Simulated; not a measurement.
# Hg16Y16, r2SCAN: a self-consistent calculation at fixed positions

Program: an electronic-structure code (development build), plane waves with its own PAW datasets. The cell is a crystal's, with a point defect. It was generated, and needn't be a real material.

## Input

Lengths are in Å, energies in eV and positions fractional. Keys for the starting density, mixing and convergence are left out.

```yaml
crystal:
  lattice:
    - [7.476949, 3.696581, 0.011237]
    - [-7.51581, 7.493358, 7.538284]
    - [0.015918, -3.705942, 7.513465]
  atoms:
    - { symbol: Hg, position: [0.977848, 0.983532, 0.980033] }
    - { symbol: Hg, position: [0.270226, 0.258037, 0.733093] }
    - { symbol: Hg, position: [0.506123, 0.491682, 0.517961] }
    - { symbol: Hg, position: [0.78108, 0.748608, 0.258433] }
    - { symbol: Hg, position: [0.511823, 0.01162, 0.500284] }
    - { symbol: Hg, position: [0.623811, 0.117746, 0.871858] }
    - { symbol: Hg, position: [0.758018, 0.235713, 0.238333] }
    - { symbol: Hg, position: [0.870863, 0.371202, 0.620556] }
    - { symbol: "Y", position: [0.010283, 0.49453, 0.998118] }
    - { symbol: Hg, position: [0.128591, 0.604964, 0.371378] }
    - { symbol: Hg, position: [0.243893, 0.735834, 0.743716] }
    - { symbol: Hg, position: [0.367924, 0.870556, 0.115012] }
    - { symbol: Hg, position: [0.15524, 0.149624, 0.370435] }
    - { symbol: Hg, position: [0.380703, 0.352537, 0.1677] }
    - { symbol: Hg, position: [0.640514, 0.623276, 0.859668] }
    - { symbol: Hg, position: [0.894582, 0.87713, 0.651614] }
    - { symbol: "Y", position: [0.368042, 0.103528, 0.125793] }
    - { symbol: "Y", position: [0.666384, 0.359397, 0.88541] }
    - { symbol: "Y", position: [0.86746, 0.622179, 0.624804] }
    - { symbol: "Y", position: [0.115333, 0.871917, 0.359371] }
    - { symbol: "Y", position: [0.729608, 0.999063, 0.251233] }
    - { symbol: "Y", position: [0.897467, 0.126044, 0.649644] }
    - { symbol: "Y", position: [0.980156, 0.251851, 0.012207] }
    - { symbol: "Y", position: [0.123189, 0.370666, 0.410577] }
    - { symbol: "Y", position: [0.251899, 0.500806, 0.747986] }
    - { symbol: "Y", position: [0.406247, 0.623281, 0.112067] }
    - { symbol: "Y", position: [0.495186, 0.73547, 0.534674] }
    - { symbol: Hg, position: [0.620037, 0.879929, 0.879145] }
    - { symbol: "Y", position: [0.23931, 0.984417, 0.759991] }
    - { symbol: "Y", position: [0.500798, 0.227966, 0.524671] }
    - { symbol: "Y", position: [0.717082, 0.512697, 0.269178] }
    - { symbol: "Y", position: [0.014738, 0.774644, 0.9994] }
kpoints:
  mp_grid: { grid: [3, 2, 3], shift: [0.5, 0.0, 0.5] }
magnetization:
  spin_polarized: false
scf:
  occupations: { method: cold, width: 0.066 }
  lower_state_search: "off"
hamiltonian:
  pseudopotentials: { kind: paw }
  xc: r2scan
basis:
  ecutwfc: 500
```

## Result

- Free energy: -283012.6589 eV per cell, -8844.1456 eV per atom (its zero depends on the PAW datasets)
- Energy extrapolated to zero smearing: -283012.6571 eV per cell
- Valence electrons: 496
- k-points at the start of the run: 10
- Spin: not polarised

Electrons near each atom are the smooth valence density's integral over a sphere (radii in Å: Hg 1.40, Y 1.40). The spheres may overlap, only waves up to 11 Å⁻¹ are summed, and the values aren't ionic charges.

| Atom | Electrons |
|---|---|
| Hg 1 | 18.76 |
| Hg 2 | 18.71 |
| Hg 3 | 18.72 |
| Hg 4 | 18.74 |
| Hg 5 | 18.69 |
| Hg 6 | 18.73 |
| Hg 7 | 18.72 |
| Hg 8 | 18.73 |
| Y 9 | 8.98 |
| Hg 10 | 18.67 |
| Hg 11 | 18.70 |
| Hg 12 | 18.73 |
| Hg 13 | 18.69 |
| Hg 14 | 18.64 |
| Hg 15 | 18.71 |
| Hg 16 | 18.70 |
| Y 17 | 8.74 |
| Y 18 | 8.87 |
| Y 19 | 8.81 |
| Y 20 | 8.74 |
| Y 21 | 8.74 |
| Y 22 | 8.77 |
| Y 23 | 8.89 |
| Y 24 | 8.84 |
| Y 25 | 8.82 |
| Y 26 | 8.76 |
| Y 27 | 8.74 |
| Hg 28 | 18.54 |
| Y 29 | 8.79 |
| Y 30 | 8.83 |
| Y 31 | 8.82 |
| Y 32 | 8.87 |

Long-wave Fourier components of the smooth valence density, as its integral over the cell times exp(-iG·r), in electrons:

| h k l | d, Å | Re | Im |
|---|---|---|---|
| 0 1 0 | 12.242 | 16.6 | 1.89 |
| 0 0 1 | 8.009 | -5.63 | 15.8 |
| 1 0 0 | 7.978 | -14.0 | 9.17 |
| 0 1 1 | 7.522 | 16.6 | 20.0 |
| 1 -1 0 | 7.490 | 6.81 | 3.14 |
| 1 -1 -1 | 6.370 | 7.83 | 8.10 |
| 0 2 0 | 6.121 | -12.2 | 7.65 |
| 0 1 -1 | 6.103 | 39.0 | 9.98 |
| 1 1 0 | 6.092 | -3.19 | 11.2 |
| 1 0 -1 | 6.072 | 2.21 | 16.4 |
| 0 2 1 | 5.497 | -14.8 | 22.1 |
| 1 -2 0 | 5.481 | -11.8 | -3.01 |
| 1 0 1 | 5.309 | -16.2 | 11.1 |
| 1 -2 -1 | 5.306 | -0.45 | -17.9 |

This state isn't known to be the ground state.
